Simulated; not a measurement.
# F6K2Ga, PBE: a self-consistent calculation at fixed positions

Program: an electronic-structure code (development build), plane waves with its own PAW datasets. The cell is a known structure type with other elements put in, then strained and with its atoms displaced. It was generated, and needn't be a real material.

## Input

Lengths are in Å, energies in eV and positions fractional. Keys for the starting density, mixing and convergence are left out.

```yaml
crystal:
  lattice:
    - [5.97449, -0.055241, 0.255696]
    - [-3.035086, 4.9967, -0.275389]
    - [0.205421, -0.136868, 4.728788]
  atoms:
    - { symbol: F, position: [0.134536, 0.816411, 0.231747] }
    - { symbol: F, position: [0.193856, 0.332013, 0.187347] }
    - { symbol: F, position: [0.680172, 0.821356, 0.177187] }
    - { symbol: F, position: [0.804841, 0.132651, 0.797257] }
    - { symbol: F, position: [0.285731, 0.157809, 0.798468] }
    - { symbol: F, position: [0.853002, 0.667418, 0.684096] }
    - { symbol: K, position: [0.324278, 0.687202, 0.680758] }
    - { symbol: K, position: [0.689429, 0.331351, 0.31156] }
    - { symbol: Ga, position: [0.029178, 0.974888, 0.971635] }
kpoints:
  mp_grid: { grid: [4, 4, 4], shift: [0.0, 0.5, 0.5] }
magnetization:
  spin_polarized: false
scf:
  occupations: { method: fermi_dirac }
  lower_state_search: "off"
hamiltonian:
  pseudopotentials: { kind: paw }
  xc: pbe
basis:
  ecutwfc: 420
```

## Result

- Free energy: -11711.8869 eV per cell, -1301.3208 eV per atom (its zero depends on the PAW datasets)
- Energy extrapolated to zero smearing: -11711.7461 eV per cell
- Valence electrons: 73
- k-points at the start of the run: 32
- Spin: not polarised

Electrons near each atom are the smooth valence density's integral over a sphere (radii in Å: F 0.96, K 1.40, Ga 1.40). The spheres may overlap, only waves up to 11 Å⁻¹ are summed, and the values aren't ionic charges.

| Atom | Electrons |
|---|---|
| F 1 | 6.67 |
| F 2 | 6.62 |
| F 3 | 6.61 |
| F 4 | 6.58 |
| F 5 | 6.90 |
| F 6 | 6.66 |
| K 7 | 7.82 |
| K 8 | 7.86 |
| Ga 9 | 13.93 |

Long-wave Fourier components of the smooth valence density, as its integral over the cell times exp(-iG·r), in electrons:

| h k l | d, Å | Re | Im |
|---|---|---|---|
| 1 -1 0 | 5.142 | 10.9 | -4.63 |
| 1 0 0 | 5.074 | 13.5 | -1.81 |
| 0 1 0 | 4.962 | 11.5 | 3.60 |
| 0 0 1 | 4.710 | 12.3 | 1.80 |
| 1 -1 1 | 3.667 | 13.7 | 2.82 |
| 1 0 1 | 3.529 | 11.1 | -2.18 |
| 0 1 -1 | 3.518 | 15.0 | -7.17 |
| 1 0 -1 | 3.380 | 8.92 | -5.45 |
| 0 1 1 | 3.322 | 14.5 | 1.74 |
| 1 -1 -1 | 3.307 | 14.0 | 1.69 |
| 2 -1 0 | 2.979 | 7.21 | -11.8 |
| 1 -2 0 | 2.911 | 6.55 | -0.77 |
| 1 1 0 | 2.874 | 7.49 | 2.19 |
| 2 -1 1 | 2.620 | -1.02 | -3.22 |

This state isn't known to be the ground state.
